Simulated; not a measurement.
# TmAu2In, PBE: a self-consistent calculation at fixed positions

Program: an electronic-structure code (development build), plane waves with its own PAW datasets. The cell is a known structure type with other elements put in, then strained and with its atoms displaced. It was generated, and needn't be a real material.

## Input

Lengths are in Å, energies in eV and positions fractional. Keys for the starting density, mixing and convergence are left out.

```yaml
crystal:
  lattice:
    - [0.041102, 3.416046, 3.392892]
    - [3.292408, 0.070167, 3.363826]
    - [3.326047, 3.420619, 0.036528]
  atoms:
    - { symbol: Tm, position: [0.976433, 0.028594, 0.016236] }
    - { symbol: Au, position: [0.242838, 0.355857, 0.206863] }
    - { symbol: Au, position: [0.695546, 0.771271, 0.783861] }
    - { symbol: In, position: [0.543432, 0.469913, 0.456157] }
kpoints:
  mp_grid: { grid: [5, 5, 5], shift: [0.0, 0.0, 0.0] }
magnetization:
  spin_polarized: false
scf:
  occupations: { method: fermi_dirac }
  lower_state_search: "off"
hamiltonian:
  pseudopotentials: { kind: paw }
  xc: pbe
basis:
  ecutwfc: 420
```

## Result

- Free energy: -44808.9656 eV per cell, -11202.2414 eV per atom (its zero depends on the PAW datasets)
- Energy extrapolated to zero smearing: -44808.7645 eV per cell
- Valence electrons: 74
- k-points at the start of the run: 63
- Spin: not polarised

Electrons near each atom are the smooth valence density's integral over a sphere (radii in Å: Tm 1.40, Au 1.40, In 1.40). The spheres may overlap, only waves up to 11 Å⁻¹ are summed, and the values aren't ionic charges.

| Atom | Electrons |
|---|---|
| Tm 1 | 21.20 |
| Au 2 | 18.09 |
| Au 3 | 18.06 |
| In 4 | 11.72 |

Long-wave Fourier components of the smooth valence density, as the integral over the cell of the density times exp(-iG·r), in electrons:

| h k l | d, Å | Re | Im |
|---|---|---|---|
| 1 1 1 | 3.917 | 13.6 | -5.02 |
| 0 0 1 | 3.861 | 15.8 | -4.12 |
| 1 0 0 | 3.853 | 4.84 | 4.31 |
| 0 1 0 | 3.810 | 1.89 | -2.03 |
| 1 0 1 | 3.382 | 0.10 | -4.90 |
| 1 1 0 | 3.360 | 2.03 | 3.59 |
| 0 1 1 | 3.288 | -0.35 | 8.21 |
| 2 1 1 | 2.407 | 37.1 | 0.00 |
| 1 1 2 | 2.384 | 36.5 | -3.19 |
| 0 1 -1 | 2.361 | 33.5 | -8.09 |
| 1 2 1 | 2.352 | 31.7 | -10.8 |
| 1 0 -1 | 2.348 | 34.2 | 2.99 |
| 1 -1 0 | 2.332 | 32.3 | 11.5 |
| 2 1 2 | 2.057 | 5.96 | -2.07 |

This state isn't known to be the ground state. Spin polarisation was switched off, and a magnetic state may lie much lower.
